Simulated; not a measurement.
# Se2LaCs, PBEsol: a self-consistent calculation at fixed positions

Program: an electronic-structure code (development build), plane waves with its own PAW datasets. The cell is a known structure type with other elements put in, then strained and with its atoms displaced. It was generated, and needn't be a real material.

## Input

Lengths are in Å, energies in eV and positions fractional. Keys for the starting density, mixing and convergence are left out.

```yaml
crystal:
  lattice:
    - [4.475419, -0.006921, -0.016836]
    - [-2.243703, 3.86782, 0.005718]
    - [-0.026032, -2.581797, 7.990947]
  atoms:
    - { symbol: Se, position: [0.219658, 0.453128, 0.701678] }
    - { symbol: Se, position: [0.771944, 0.52595, 0.287166] }
    - { symbol: La, position: [0.491353, 0.997177, 0.500429] }
    - { symbol: Cs, position: [0.003393, 0.993204, 0.006855] }
kpoints:
  mp_grid: { grid: [5, 5, 3], shift: [0.5, 0.5, 0.5] }
magnetization:
  spin_polarized: false
scf:
  occupations: { method: fermi_dirac }
  lower_state_search: "off"
hamiltonian:
  pseudopotentials: { kind: paw }
  xc: pbesol
basis:
  ecutwfc: 420
```

## Result

- Free energy: -22602.5148 eV per cell, -5650.6287 eV per atom (its zero depends on the PAW datasets)
- Energy extrapolated to zero smearing: -22602.5148 eV per cell
- Valence electrons: 52
- k-points at the start of the run: 38
- Spin: not polarised

Electrons near each atom are the smooth valence density's integral over a sphere (radii in Å: Se 1.40, La 1.40, Cs 1.40). The spheres may overlap, only waves up to 11 Å⁻¹ are summed, and the values aren't ionic charges.

| Atom | Electrons |
|---|---|
| Se 1 | 15.07 |
| Se 2 | 15.07 |
| La 3 | 8.14 |
| Cs 4 | 6.70 |

Long-wave Fourier components of the smooth valence density, as its integral over the cell times exp(-iG·r), in electrons:

| h k l | d, Å | Re | Im |
|---|---|---|---|
| 0 0 1 | 7.989 | -9.77 | -0.59 |
| 0 0 2 | 3.994 | -11.4 | -1.97 |
| 1 -1 0 | 3.832 | 0.53 | -0.56 |
| 0 1 -1 | 3.816 | -0.10 | 0.29 |
| 1 0 0 | 3.814 | 3.04 | -0.28 |
| 1 0 -1 | 3.688 | -15.0 | 0.61 |
| 1 -1 1 | 3.683 | -14.6 | -0.16 |
| 0 1 0 | 3.676 | -14.4 | -1.30 |
| 1 -1 -1 | 3.264 | 29.9 | -1.53 |
| 0 1 -2 | 3.250 | 29.9 | 0.45 |
| 1 0 1 | 3.239 | 28.8 | 1.30 |
| 1 0 -2 | 3.021 | 6.99 | -0.41 |
| 1 -1 2 | 3.006 | 8.93 | -0.27 |
| 0 1 1 | 3.006 | 9.39 | 1.00 |

This state isn't known to be the ground state.
